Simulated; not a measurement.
# RbAg2Sn2, r2SCAN: a self-consistent calculation at fixed positions

Program: an electronic-structure code (development build), plane waves with its own PAW datasets. The cell is a known structure type with other elements put in, at an estimated volume, with no exact symmetry. It was generated, and needn't be a real material.

## Input

Lengths are in Å, energies in eV and positions fractional. Keys for the starting density, mixing and convergence are left out.

```yaml
crystal:
  lattice:
    - [0.01674687, 4.94130739, -0.01846145]
    - [5.00555354, 0.01674687, -0.0008138]
    - [2.51211047, 2.50080926, -5.88378996]
  atoms:
    - { symbol: Rb, position: [0.002755, 0.992638, 0.014687] }
    - { symbol: Ag, position: [0.75223, 0.233465, 0.515195] }
    - { symbol: Ag, position: [0.260673, 0.738508, 0.509951] }
    - { symbol: Sn, position: [0.374191, 0.381783, 0.249771] }
    - { symbol: Sn, position: [0.632343, 0.627199, 0.746835] }
kpoints:
  mp_grid: { grid: [4, 4, 3], shift: [0.5, 0.0, 0.0] }
magnetization:
  spin_polarized: false
scf:
  occupations: { method: fermi_dirac }
  lower_state_search: "off"
hamiltonian:
  pseudopotentials: { kind: paw }
  xc: r2scan
basis:
  ecutwfc: 500
```

## Result

- Free energy: -30563.3564 eV per cell, -6112.6713 eV per atom (its zero depends on the PAW datasets)
- Energy extrapolated to zero smearing: -30563.3048 eV per cell
- Valence electrons: 75
- k-points at the start of the run: 24
- Spin: not polarised

Electrons near each atom are the smooth valence density's integral over a sphere (radii in Å: Rb 1.40, Ag 1.40, Sn 1.40). The spheres may overlap, only waves up to 11 Å⁻¹ are summed, and the values aren't ionic charges.

| Atom | Electrons |
|---|---|
| Rb 1 | 7.48 |
| Ag 2 | 18.01 |
| Ag 3 | 18.01 |
| Sn 4 | 12.19 |
| Sn 5 | 12.23 |

Long-wave Fourier components of the smooth valence density, as its integral over the cell times exp(-iG·r), in electrons:

| h k l | d, Å | Re | Im |
|---|---|---|---|
| 0 0 1 | 5.874 | -26.9 | 2.03 |
| 0 1 1 | 4.605 | -8.72 | -0.03 |
| 0 1 0 | 4.604 | -8.81 | 0.77 |
| 1 0 1 | 4.567 | -9.04 | -0.56 |
| 1 0 0 | 4.543 | -9.48 | 0.23 |
| 1 1 1 | 3.528 | -4.59 | -0.14 |
| 1 -1 0 | 3.505 | -4.40 | 3.42 |
| 0 1 2 | 3.085 | 16.0 | -0.66 |
| 0 1 -1 | 3.084 | 15.1 | 0.00 |
| 1 0 2 | 3.080 | 16.0 | -0.88 |
| 1 0 -1 | 3.058 | 17.4 | -0.01 |
| 1 1 2 | 3.032 | 29.4 | -3.45 |
| 1 1 0 | 3.017 | 29.3 | 1.33 |
| 1 -1 1 | 3.016 | 29.5 | -5.89 |

This state isn't known to be the ground state.
